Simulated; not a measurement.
# InYb2, PBE0: a self-consistent calculation at fixed positions

Program: an electronic-structure code (development build), plane waves with its own PAW datasets. The cell is a known structure type with other elements put in, at an estimated volume. It was generated, and needn't be a real material.

## Input

Lengths are in Å, energies in eV and positions fractional. Keys for the starting density, mixing and convergence are left out.

```yaml
crystal:
  lattice:
    - [1.83125751, 3.17182658, 0.0]
    - [-1.83125751, 3.17182658, 0.0]
    - [0.0, 0.0, 5.93274189]
  atoms:
    - { symbol: In, position: [0.0, 0.0, 0.0] }
    - { symbol: Yb, position: [0.3333, 0.3334, 0.25], spin: 1.0 }
    - { symbol: Yb, position: [0.3334, 0.3333, 0.75], spin: -1.0 }
kpoints:
  mp_grid: { grid: [3, 3, 2], shift: [0, 0, 0] }
magnetization:
  spin_polarized: true
scf:
  occupations: { method: methfessel_paxton, width: 0.2013 }
hamiltonian:
  pseudopotentials: { kind: paw }
  xc: pbe0
basis:
  ecutwfc: 420
```

## Result

The hybrid ran on the mesh above. Its free energy and density were then corrected to a 6×6×3 mesh, by adding the change that a PBE run showed between the two meshes.

- Free energy: -33179.0131 eV per cell, -11059.6710 eV per atom (its zero depends on the PAW datasets)
- Valence electrons: 61
- k-points at the start of the run: 10
- Spin: collinear, with every site's spin moment under 0.01 μB

Electrons near each atom are the smooth valence density's integral over a sphere (radii in Å: In 1.40, Yb 1.40). The spheres may overlap, only waves up to 11 Å⁻¹ are summed, and the values aren't ionic charges.

| Atom | Electrons |
|---|---|
| In 1 | 12.25 |
| Yb 2 | 22.51 |
| Yb 3 | 22.51 |

Long-wave Fourier components of the smooth valence density, as the integral over the cell of the density times exp(-iG·r), in electrons:

| h k l | d, Å | Re | Im |
|---|---|---|---|
| 0 0 1 | 5.933 | 11.1 | 0.00 |
| 0 1 0 | 3.172 | -8.95 | -29.5 |
| 1 0 0 | 3.172 | -8.95 | -29.5 |
| 1 1 0 | 3.172 | -8.94 | 29.5 |
| 0 0 2 | 2.966 | -25.3 | 0.00 |
| 0 1 1 | 2.797 | 6.95 | -0.01 |
| 0 1 -1 | 2.797 | 6.95 | -0.03 |
| 1 0 1 | 2.797 | 6.95 | -0.03 |
| 1 0 -1 | 2.797 | 6.95 | -0.01 |
| 1 1 1 | 2.797 | 6.95 | 0.02 |
| 1 1 -1 | 2.797 | 6.95 | 0.02 |
| 0 1 2 | 2.167 | 18.1 | 22.6 |
| 0 1 -2 | 2.167 | 18.1 | 22.6 |
| 1 0 2 | 2.167 | 18.1 | 22.6 |

This state isn't known to be the ground state.
